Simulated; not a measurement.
# ErSnPd2, r2SCAN: a self-consistent calculation at fixed positions

Program: an electronic-structure code (development build), plane waves with its own PAW datasets. The cell matches entry 1524550 of the Crystallography Open Database, at 0.986 times its volume per atom.

## Input

Lengths are in Å, energies in eV and positions fractional. Keys for the starting density, mixing and convergence are left out.

```yaml
crystal:
  lattice:
    - [0.0, 3.32669601, 3.32669601]
    - [3.32669601, 0.0, 3.32669601]
    - [3.32669601, 3.32669601, 0.0]
  atoms:
    - { symbol: Er, position: [0.0, 0.0, 0.0] }
    - { symbol: Sn, position: [0.5, 0.5, 0.5] }
    - { symbol: Pd, position: [0.25, 0.25, 0.25] }
    - { symbol: Pd, position: [0.75, 0.75, 0.75] }
kpoints:
  mp_grid: { grid: [5, 5, 5], shift: [0.0, 0.0, 0.0] }
magnetization:
  spin_polarized: true
scf:
  occupations: { method: fermi_dirac, width: 0.0221 }
hamiltonian:
  pseudopotentials: { kind: paw }
  xc: r2scan
basis:
  ecutwfc: 500
```

## Result

- Free energy: -32113.2321 eV per cell, -8028.3080 eV per atom (its zero depends on the PAW datasets)
- Energy extrapolated to zero smearing: -32113.2292 eV per cell
- Valence electrons: 72
- k-points at the start of the run: 63 (the crystal's symmetry wasn't imposed)
- Spin: collinear
- Total spin moment of the cell: about 3.1 μB

Electrons near each atom are the smooth valence density's integral over a sphere (radii in Å: Er 1.40, Sn 1.40, Pd 1.40). The spheres may overlap, only waves up to 11 Å⁻¹ are summed, and the values aren't ionic charges. The spin moments are the program's own, from other spheres that don't overlap.

| Atom | Electrons | Spin moment, μB |
|---|---|---|
| Er 1 | 19.96 | 2.97 |
| Sn 2 | 12.36 | 0.01 |
| Pd 3 | 17.42 | 0.03 |
| Pd 4 | 17.42 | 0.03 |

Long-wave Fourier components of the smooth valence density, as its integral over the cell times exp(-iG·r), in electrons:

| h k l | d, Å | Re | Im |
|---|---|---|---|
| 0 0 1 | 3.841 | 6.72 | 0.00 |
| 0 1 0 | 3.841 | 6.72 | 0.00 |
| 1 0 0 | 3.841 | 6.72 | 0.00 |
| 1 1 1 | 3.841 | 6.72 | 0.00 |
| 0 1 1 | 3.327 | -1.05 | 0.00 |
| 1 0 1 | 3.327 | -1.05 | 0.00 |
| 1 1 0 | 3.327 | -1.05 | 0.00 |
| 1 2 1 | 2.352 | 36.7 | 0.00 |
| 2 1 1 | 2.352 | 36.7 | 0.00 |
| 0 1 -1 | 2.352 | 36.7 | 0.00 |
| 1 0 -1 | 2.352 | 36.7 | 0.00 |
| 1 1 2 | 2.352 | 36.7 | 0.00 |
| 1 -1 0 | 2.352 | 36.7 | 0.00 |
| 0 1 2 | 2.006 | 4.91 | 0.00 |

This state isn't known to be the ground state. An open f shell has many self-consistent states, and a run often ends in a higher one.
